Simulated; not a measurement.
# Ru2Sn8Mg2, r2SCAN: a self-consistent calculation at fixed positions

Program: an electronic-structure code (development build), plane waves with its own PAW datasets. The cell is strained, with displaced atoms. It was generated, and needn't be a real material.

## Input

Lengths are in Å, energies in eV and positions fractional. Keys for the starting density, mixing and convergence are left out.

```yaml
crystal:
  lattice:
    - [0.069732, 6.700876, 0.236346]
    - [6.712894, 0.069732, -0.024294]
    - [3.411442, 3.18947, -5.636832]
  atoms:
    - { symbol: Ru, position: [0.236626, 0.239608, 0.51544] }
    - { symbol: Ru, position: [0.747734, 0.74487, 0.512777] }
    - { symbol: Sn, position: [0.709495, 0.499264, 0.285339] }
    - { symbol: Sn, position: [0.506323, 0.996952, 0.29121] }
    - { symbol: Sn, position: [0.020076, 0.203145, 0.276016] }
    - { symbol: Sn, position: [0.22506, 0.704695, 0.269738] }
    - { symbol: Sn, position: [0.804893, 0.284798, 0.713372] }
    - { symbol: Sn, position: [0.986999, 0.789816, 0.727627] }
    - { symbol: Sn, position: [0.488204, 0.990117, 0.698628] }
    - { symbol: Sn, position: [0.305326, 0.487713, 0.728096] }
    - { symbol: Mg, position: [0.993014, 0.017907, 0.992947] }
    - { symbol: Mg, position: [0.510088, 0.522639, 0.997057] }
kpoints:
  mp_grid: { grid: [3, 3, 3], shift: [0.0, 0.0, 0.0] }
magnetization:
  spin_polarized: false
scf:
  occupations: { method: fermi_dirac }
  lower_state_search: "off"
hamiltonian:
  pseudopotentials: { kind: paw }
  xc: r2scan
basis:
  ecutwfc: 500
```

## Result

- Free energy: -63944.7957 eV per cell, -5328.7330 eV per atom (its zero depends on the PAW datasets)
- Energy extrapolated to zero smearing: -63944.7615 eV per cell
- Valence electrons: 164
- k-points at the start of the run: 14
- Spin: not polarised

Electrons near each atom are the smooth valence density's integral over a sphere (radii in Å: Ru 1.40, Sn 1.40, Mg 1.40). The spheres may overlap, only waves up to 11 Å⁻¹ are summed, and the values aren't ionic charges.

| Atom | Electrons |
|---|---|
| Ru 1 | 15.22 |
| Ru 2 | 15.16 |
| Sn 3 | 12.30 |
| Sn 4 | 12.33 |
| Sn 5 | 12.31 |
| Sn 6 | 12.29 |
| Sn 7 | 12.33 |
| Sn 8 | 12.31 |
| Sn 9 | 12.37 |
| Sn 10 | 12.30 |
| Mg 11 | 9.03 |
| Mg 12 | 9.03 |

Long-wave Fourier components of the smooth valence density, as its integral over the cell times exp(-iG·r), in electrons:

| h k l | d, Å | Re | Im |
|---|---|---|---|
| 1 0 0 | 5.960 | -0.27 | -0.15 |
| 0 1 1 | 5.813 | -2.32 | 1.73 |
| 0 1 0 | 5.771 | 0.99 | 0.23 |
| 0 0 1 | 5.732 | -28.7 | 2.82 |
| 1 0 1 | 5.610 | 1.08 | 0.69 |
| 1 1 1 | 4.788 | 13.8 | 0.41 |
| 1 -1 0 | 4.688 | 14.3 | 4.27 |
| 1 1 0 | 3.757 | -1.73 | -6.57 |
| 1 -1 -1 | 3.730 | -1.43 | -1.74 |
| 1 1 2 | 3.598 | -6.78 | 1.41 |
| 1 -1 1 | 3.536 | -0.13 | 5.52 |
| 1 0 -1 | 3.422 | 2.66 | -1.92 |
| 0 2 1 | 3.356 | 13.2 | -4.87 |
| 2 0 1 | 3.344 | 10.0 | 2.03 |

This state isn't known to be the ground state.
